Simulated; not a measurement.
# RbScS2, BLYP: a self-consistent calculation at fixed positions

Program: an electronic-structure code (development build), plane waves with its own PAW datasets. The cell is strained, with displaced atoms. It was generated, and needn't be a real material.

## Input

Lengths are in Å, energies in eV and positions fractional. Keys for the starting density, mixing and convergence are left out.

```yaml
crystal:
  lattice:
    - [1.920551, 3.328857, 0.00381]
    - [-1.917316, 3.326989, -0.004251]
    - [0.014817, -2.219113, 7.565131]
  atoms:
    - { symbol: Rb, position: [0.017276, 0.983165, 0.991246] }
    - { symbol: Sc, position: [0.520052, 0.493812, 0.484265] }
    - { symbol: S, position: [0.240502, 0.24722, 0.695602] }
    - { symbol: S, position: [0.750234, 0.784546, 0.322944] }
kpoints:
  mp_grid: { grid: [6, 6, 3], shift: [0.0, 0.0, 0.5] }
magnetization:
  spin_polarized: false
scf:
  occupations: { method: fermi_dirac }
  lower_state_search: "off"
hamiltonian:
  pseudopotentials: { kind: paw }
  xc: blyp
basis:
  ecutwfc: 420
```

## Result

- Free energy: -7241.5922 eV per cell, -1810.3980 eV per atom (its zero depends on the PAW datasets)
- Energy extrapolated to zero smearing: -7241.5921 eV per cell
- Valence electrons: 32
- k-points at the start of the run: 56
- Spin: not polarised

Electrons near each atom are the smooth valence density's integral over a sphere (radii in Å: Rb 1.40, Sc 1.40, S 1.32). The spheres may overlap, only waves up to 11 Å⁻¹ are summed, and the values aren't ionic charges.

| Atom | Electrons |
|---|---|
| Rb 1 | 7.50 |
| Sc 2 | 9.53 |
| S 3 | 5.37 |
| S 4 | 5.48 |

Long-wave Fourier components of the smooth valence density, as its integral over the cell times exp(-iG·r), in electrons:

| h k l | d, Å | Re | Im |
|---|---|---|---|
| 0 0 1 | 7.565 | -6.25 | -0.23 |
| 0 0 2 | 3.783 | 7.31 | 2.62 |
| 1 1 -1 | 3.293 | -0.35 | 0.95 |
| 1 0 0 | 3.293 | -1.85 | 0.36 |
| 0 1 0 | 3.287 | -1.34 | 0.16 |
| 1 1 0 | 3.193 | 5.14 | -0.19 |
| 0 1 -1 | 3.193 | 5.31 | 0.08 |
| 1 0 -1 | 3.189 | 5.30 | -2.71 |
| 1 0 1 | 2.874 | 14.6 | -0.53 |
| 1 1 -2 | 2.871 | 13.7 | -1.92 |
| 0 1 1 | 2.863 | 14.2 | 0.73 |
| 0 1 -2 | 2.686 | 0.68 | 0.93 |
| 1 1 1 | 2.684 | 0.10 | -0.16 |
| 1 0 -2 | 2.678 | 1.05 | 1.51 |

This state isn't known to be the ground state.
